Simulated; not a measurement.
# K3Pt, r2SCAN: a self-consistent calculation at fixed positions

Program: an electronic-structure code (development build), plane waves with its own PAW datasets. The cell is a known structure type with other elements put in, at an estimated volume. It was generated, and needn't be a real material.

## Input

Lengths are in Å, energies in eV and positions fractional. Keys for the starting density, mixing and convergence are left out.

```yaml
crystal:
  lattice:
    - [4.655163, 0.0, 0.0]
    - [0.0, 4.655163, 0.0]
    - [0.0, 0.0, 4.655163]
  atoms:
    - { symbol: K, position: [0.0, 0.5, 0.5] }
    - { symbol: K, position: [0.5, 0.0, 0.5] }
    - { symbol: K, position: [0.5, 0.5, 0.0] }
    - { symbol: Pt, position: [0.0, 0.0, 0.0] }
kpoints:
  mp_grid: { grid: [4, 4, 4], shift: [0.5, 0.5, 0.5] }
magnetization:
  spin_polarized: false
scf:
  occupations: { method: fermi_dirac, width: 0.0131 }
  lower_state_search: "off"
hamiltonian:
  pseudopotentials: { kind: paw }
  xc: r2scan
basis:
  ecutwfc: 500
```

## Result

- Free energy: -17162.9545 eV per cell, -4290.7386 eV per atom (its zero depends on the PAW datasets)
- Energy extrapolated to zero smearing: -17162.9545 eV per cell
- Valence electrons: 45
- k-points at the start of the run: 4
- Spin: not polarised

Electrons near each atom are the smooth valence density's integral over a sphere (radii in Å: K 1.40, Pt 1.40). The spheres may overlap, only waves up to 11 Å⁻¹ are summed, and the values aren't ionic charges.

| Atom | Electrons |
|---|---|
| K 1 | 7.95 |
| K 2 | 7.95 |
| K 3 | 7.95 |
| Pt 4 | 17.01 |

Long-wave Fourier components of the smooth valence density, as its integral over the cell times exp(-iG·r), in electrons:

| h k l | d, Å | Re | Im |
|---|---|---|---|
| 0 0 1 | 4.655 | 8.00 | 0.00 |
| 0 1 0 | 4.655 | 8.00 | 0.00 |
| 1 0 0 | 4.655 | 8.00 | 0.00 |
| 0 1 1 | 3.292 | 6.51 | 0.00 |
| 0 1 -1 | 3.292 | 6.51 | 0.00 |
| 1 0 1 | 3.292 | 6.51 | 0.00 |
| 1 0 -1 | 3.292 | 6.51 | 0.00 |
| 1 1 0 | 3.292 | 6.51 | 0.00 |
| 1 -1 0 | 3.292 | 6.51 | 0.00 |
| 1 1 1 | 2.688 | 23.2 | 0.00 |
| 1 1 -1 | 2.688 | 23.2 | 0.00 |
| 1 -1 1 | 2.688 | 23.2 | 0.00 |
| 1 -1 -1 | 2.688 | 23.2 | 0.00 |
| 0 0 2 | 2.328 | 19.5 | 0.00 |

This state isn't known to be the ground state.
